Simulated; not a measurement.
# Li2K2Se2, r2SCAN: a self-consistent calculation at fixed positions

Program: an electronic-structure code (development build), plane waves with its own PAW datasets. The cell is strained, with displaced atoms. It was generated, and needn't be a real material.

## Input

Lengths are in Å, energies in eV and positions fractional. Keys for the starting density, mixing and convergence are left out.

```yaml
crystal:
  lattice:
    - [4.573155, -0.045457, 0.027191]
    - [-0.045457, 4.479952, -0.023014]
    - [0.043588, -0.036893, 7.292603]
  atoms:
    - { symbol: Li, position: [0.758467, 0.214871, 0.014231] }
    - { symbol: Li, position: [0.282458, 0.722764, 0.003421] }
    - { symbol: K, position: [0.289394, 0.257512, 0.683897] }
    - { symbol: K, position: [0.746853, 0.751349, 0.35981] }
    - { symbol: Se, position: [0.200546, 0.213294, 0.190532] }
    - { symbol: Se, position: [0.714208, 0.7132, 0.792686] }
kpoints:
  mp_grid: { grid: [4, 4, 3], shift: [0.5, 0.0, 0.5] }
magnetization:
  spin_polarized: false
scf:
  occupations: { method: fermi_dirac, width: 0.0163 }
  lower_state_search: "off"
hamiltonian:
  pseudopotentials: { kind: paw }
  xc: r2scan
basis:
  ecutwfc: 500
```

## Result

- Free energy: -14459.5316 eV per cell, -2409.9219 eV per atom (its zero depends on the PAW datasets)
- Energy extrapolated to zero smearing: -14459.5316 eV per cell
- Valence electrons: 56
- k-points at the start of the run: 24
- Spin: not polarised

Electrons near each atom are the smooth valence density's integral over a sphere (radii in Å: Li 1.40, K 1.40, Se 1.40). The spheres may overlap, only waves up to 11 Å⁻¹ are summed, and the values aren't ionic charges.

| Atom | Electrons |
|---|---|
| Li 1 | 2.69 |
| Li 2 | 2.71 |
| K 3 | 7.88 |
| K 4 | 7.85 |
| Se 5 | 15.10 |
| Se 6 | 15.12 |

Long-wave Fourier components of the smooth valence density, as the integral over the cell of the density times exp(-iG·r), in electrons:

| h k l | d, Å | Re | Im |
|---|---|---|---|
| 0 0 1 | 7.292 | 6.59 | 1.37 |
| 1 0 0 | 4.572 | -0.97 | 0.55 |
| 0 1 0 | 4.479 | -0.15 | 0.03 |
| 1 0 1 | 3.894 | -12.0 | -10.3 |
| 1 0 -1 | 3.853 | 14.0 | 5.05 |
| 0 1 -1 | 3.834 | 13.7 | 3.20 |
| 0 1 1 | 3.800 | -12.7 | -8.40 |
| 0 0 2 | 3.646 | -20.8 | -1.10 |
| 1 -1 0 | 3.232 | 30.0 | 1.17 |
| 1 1 0 | 3.168 | -26.5 | -9.18 |
| 1 -1 1 | 2.972 | 0.12 | 3.01 |
| 1 -1 -1 | 2.938 | -3.72 | 0.55 |
| 1 1 1 | 2.907 | 0.88 | -4.99 |
| 1 1 -1 | 2.905 | 4.64 | -2.12 |

This state isn't known to be the ground state.
